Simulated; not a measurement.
# Y2Se5Ag2K2, a composed functional: a self-consistent calculation at fixed positions

Program: an electronic-structure code (development build), plane waves with its own PAW datasets. The cell is a crystal's, with a point defect. It was generated, and needn't be a real material.

## Input

Lengths are in Å, energies in eV and positions fractional. Keys for the starting density, mixing and convergence are left out.

```yaml
crystal:
  lattice:
    - [4.33816, 0.1028, 0.001578]
    - [1.99896, -6.932489, 0.031814]
    - [-0.00396, 0.047039, -10.932602]
  atoms:
    - { symbol: "Y", position: [0.039008, 0.025715, 0.005044] }
    - { symbol: "Y", position: [0.988106, 0.996998, 0.507606] }
    - { symbol: Se, position: [0.630927, 0.701496, 0.952236] }
    - { symbol: Se, position: [0.384085, 0.272891, 0.432941] }
    - { symbol: Se, position: [0.362183, 0.286776, 0.047903] }
    - { symbol: Se, position: [0.584943, 0.739367, 0.539058] }
    - { symbol: Ag, position: [0.497601, 0.938667, 0.743205] }
    - { symbol: Ag, position: [0.504442, 0.038133, 0.259461] }
    - { symbol: Se, position: [0.927965, 0.149022, 0.727486] }
    - { symbol: K, position: [0.231461, 0.50348, 0.751771] }
    - { symbol: K, position: [0.769087, 0.493908, 0.253109] }
kpoints:
  mp_grid: { grid: [4, 3, 2], shift: [0.5, 0.0, 0.0] }
magnetization:
  spin_polarized: false
scf:
  occupations: { method: fermi_dirac }
  lower_state_search: "off"
hamiltonian:
  pseudopotentials: { kind: paw }
  xc: { exchange: r2scan, correlation: pbe }
total_charge: -1
basis:
  ecutwfc: 500
```

## Result

- Free energy: -53405.5239 eV per cell, -4855.0476 eV per atom (its zero depends on the PAW datasets)
- Energy extrapolated to zero smearing: -53405.4694 eV per cell
- Valence electrons: 159
- k-points at the start of the run: 12
- Spin: not polarised

Electrons near each atom are the smooth valence density's integral over a sphere (radii in Å: Y 1.40, Se 1.40, Ag 1.40, K 1.40). The spheres may overlap, only waves up to 11 Å⁻¹ are summed, and the values aren't ionic charges.

| Atom | Electrons |
|---|---|
| Y 1 | 8.69 |
| Y 2 | 8.80 |
| Se 3 | 15.00 |
| Se 4 | 15.14 |
| Se 5 | 15.13 |
| Se 6 | 15.17 |
| Ag 7 | 18.12 |
| Ag 8 | 18.02 |
| Se 9 | 15.24 |
| K 10 | 7.84 |
| K 11 | 7.83 |

Long-wave Fourier components of the smooth valence density, as its integral over the cell times exp(-iG·r), in electrons:

| h k l | d, Å | Re | Im |
|---|---|---|---|
| 0 0 1 | 10.932 | -3.70 | 13.0 |
| 0 1 0 | 6.978 | 33.5 | -11.2 |
| 0 1 -1 | 5.905 | 9.57 | -9.17 |
| 0 1 1 | 5.859 | -24.3 | 7.07 |
| 0 0 2 | 5.466 | 0.95 | -0.38 |
| 0 1 -2 | 4.322 | -16.7 | 14.7 |
| 0 1 2 | 4.285 | -17.8 | 5.19 |
| 1 0 0 | 4.197 | -41.9 | 2.29 |
| 1 1 0 | 4.084 | -32.1 | -11.6 |
| 1 0 1 | 3.920 | -0.57 | 10.5 |
| 1 0 -1 | 3.916 | 6.19 | -14.6 |
| 1 1 -1 | 3.830 | -18.4 | -15.2 |
| 1 1 1 | 3.821 | 14.4 | 11.9 |
| 0 0 3 | 3.644 | 12.0 | -14.4 |

This state isn't known to be the ground state.
